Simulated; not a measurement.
# Tl4Se4S, PBE: a self-consistent calculation at fixed positions

Program: an electronic-structure code (development build), plane waves with its own PAW datasets. The cell is a crystal's, with a point defect. It was generated, and needn't be a real material.

## Input

Lengths are in Å, energies in eV and positions fractional. Keys for the starting density, mixing and convergence are left out.

```yaml
crystal:
  lattice:
    - [-4.165474, 4.194832, 3.634482]
    - [4.16236, -4.197338, 3.633786]
    - [4.148289, 4.180154, -3.637353]
  atoms:
    - { symbol: Tl, position: [0.25242, 0.229972, 0.989185] }
    - { symbol: Tl, position: [0.751134, 0.711051, 0.002964] }
    - { symbol: Tl, position: [0.783497, 0.275841, 0.513705] }
    - { symbol: Tl, position: [0.23158, 0.70971, 0.493175] }
    - { symbol: Se, position: [0.664768, 0.17125, 0.848017] }
    - { symbol: Se, position: [0.15841, 0.310866, 0.503405] }
    - { symbol: Se, position: [0.286224, 0.765281, 0.084967] }
    - { symbol: Se, position: [0.827591, 0.73546, 0.528594] }
    - { symbol: S, position: [0.635178, 0.82142, 0.439175] }
kpoints:
  mp_grid: { grid: [4, 4, 3], shift: [0.0, 0.5, 0.0] }
magnetization:
  spin_polarized: false
scf:
  occupations: { method: fermi_dirac }
  lower_state_search: "off"
hamiltonian:
  pseudopotentials: { kind: paw }
  xc: pbe
basis:
  ecutwfc: 420
```

## Result

- Free energy: -68551.3337 eV per cell, -7616.8149 eV per atom (its zero depends on the PAW datasets)
- Energy extrapolated to zero smearing: -68551.2371 eV per cell
- Valence electrons: 122
- k-points at the start of the run: 24
- Spin: not polarised

Electrons near each atom are the smooth valence density's integral over a sphere (radii in Å: Tl 1.40, Se 1.40, S 1.32). The spheres may overlap, only waves up to 11 Å⁻¹ are summed, and the values aren't ionic charges.

| Atom | Electrons |
|---|---|
| Tl 1 | 11.13 |
| Tl 2 | 11.13 |
| Tl 3 | 11.33 |
| Tl 4 | 11.29 |
| Se 5 | 14.82 |
| Se 6 | 15.00 |
| Se 7 | 14.78 |
| Se 8 | 15.79 |
| S 9 | 6.35 |

Long-wave Fourier components of the smooth valence density, as its integral over the cell times exp(-iG·r), in electrons:

| h k l | d, Å | Re | Im |
|---|---|---|---|
| 1 -1 0 | 5.911 | -6.95 | 7.44 |
| 0 0 1 | 5.887 | -12.1 | 6.44 |
| 0 1 -1 | 5.491 | -6.09 | -3.37 |
| 1 0 0 | 5.487 | 4.06 | 2.19 |
| 1 0 -1 | 5.473 | -3.63 | -6.49 |
| 0 1 0 | 5.469 | -1.96 | 6.19 |
| 1 -1 1 | 4.188 | 1.59 | -13.4 |
| 1 -1 -1 | 4.155 | -5.91 | -8.49 |
| 1 1 -1 | 3.634 | 19.2 | 0.35 |
| 1 -2 1 | 3.330 | 23.9 | 4.38 |
| 2 -1 0 | 3.329 | 28.2 | 5.43 |
| 0 1 -2 | 3.322 | -30.5 | 4.94 |
| 1 0 1 | 3.320 | -32.9 | -7.88 |
| 2 -1 -1 | 3.318 | -22.9 | -6.84 |

This state isn't known to be the ground state.
